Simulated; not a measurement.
# Sb3CuHf2, a composed functional: a self-consistent calculation at fixed positions

Program: an electronic-structure code (development build), plane waves with its own PAW datasets. The cell is strained, with displaced atoms. It was generated, and needn't be a real material.

## Input

Lengths are in Å, energies in eV and positions fractional. Keys for the starting density, mixing and convergence are left out.

```yaml
crystal:
  lattice:
    - [4.063828, -0.009869, -0.030187]
    - [-0.009869, 4.023554, -0.038779]
    - [-0.066158, -0.084989, 8.959523]
  atoms:
    - { symbol: Sb, position: [0.495376, 0.472279, 0.979098] }
    - { symbol: Cu, position: [0.998135, 0.057937, 0.99794] }
    - { symbol: Hf, position: [0.975144, 0.483864, 0.725763] }
    - { symbol: Hf, position: [0.491973, 0.945385, 0.256385] }
    - { symbol: Sb, position: [0.020678, 0.532045, 0.365844] }
    - { symbol: Sb, position: [0.484124, 0.038789, 0.641041] }
kpoints:
  mp_grid: { grid: [5, 5, 2], shift: [0.0, 0.5, 0.0] }
magnetization:
  spin_polarized: false
scf:
  occupations: { method: fermi_dirac, width: 0.0688 }
  lower_state_search: "off"
hamiltonian:
  pseudopotentials: { kind: paw }
  xc:
    exchange: { pbe: { weight: 1.0, kappa: 0.714, mu: 0.1587 } }
    correlation: pbe
basis:
  ecutwfc: 420
```

## Result

- Free energy: -57155.4241 eV per cell, -9525.9040 eV per atom (its zero depends on the PAW datasets)
- Energy extrapolated to zero smearing: -57155.4015 eV per cell
- Valence electrons: 116
- k-points at the start of the run: 26
- Spin: not polarised

Electrons near each atom are the smooth valence density's integral over a sphere (radii in Å: Sb 1.40, Cu 1.40, Hf 1.40). The spheres may overlap, only waves up to 11 Å⁻¹ are summed, and the values aren't ionic charges.

| Atom | Electrons |
|---|---|
| Sb 1 | 13.18 |
| Cu 2 | 18.38 |
| Hf 3 | 23.85 |
| Hf 4 | 23.78 |
| Sb 5 | 13.19 |
| Sb 6 | 13.20 |

Long-wave Fourier components of the smooth valence density, as its integral over the cell times exp(-iG·r), in electrons:

| h k l | d, Å | Re | Im |
|---|---|---|---|
| 0 0 1 | 8.957 | 9.35 | 2.19 |
| 0 0 2 | 4.479 | -17.1 | -1.09 |
| 1 0 0 | 4.064 | 5.09 | -0.50 |
| 0 1 0 | 4.023 | 3.17 | -3.34 |
| 1 0 -1 | 3.721 | 7.25 | -20.7 |
| 0 1 -1 | 3.696 | -5.13 | 16.1 |
| 1 0 1 | 3.680 | -1.06 | 22.6 |
| 0 1 1 | 3.644 | 19.6 | -30.2 |
| 1 0 -2 | 3.032 | 6.43 | -10.5 |
| 0 1 -2 | 3.022 | 9.03 | 2.00 |
| 1 0 2 | 2.987 | 8.88 | 7.48 |
| 0 0 3 | 2.986 | 47.4 | 4.61 |
| 0 1 2 | 2.965 | 0.32 | -22.9 |
| 1 -1 0 | 2.866 | -27.6 | 4.51 |

This state isn't known to be the ground state.
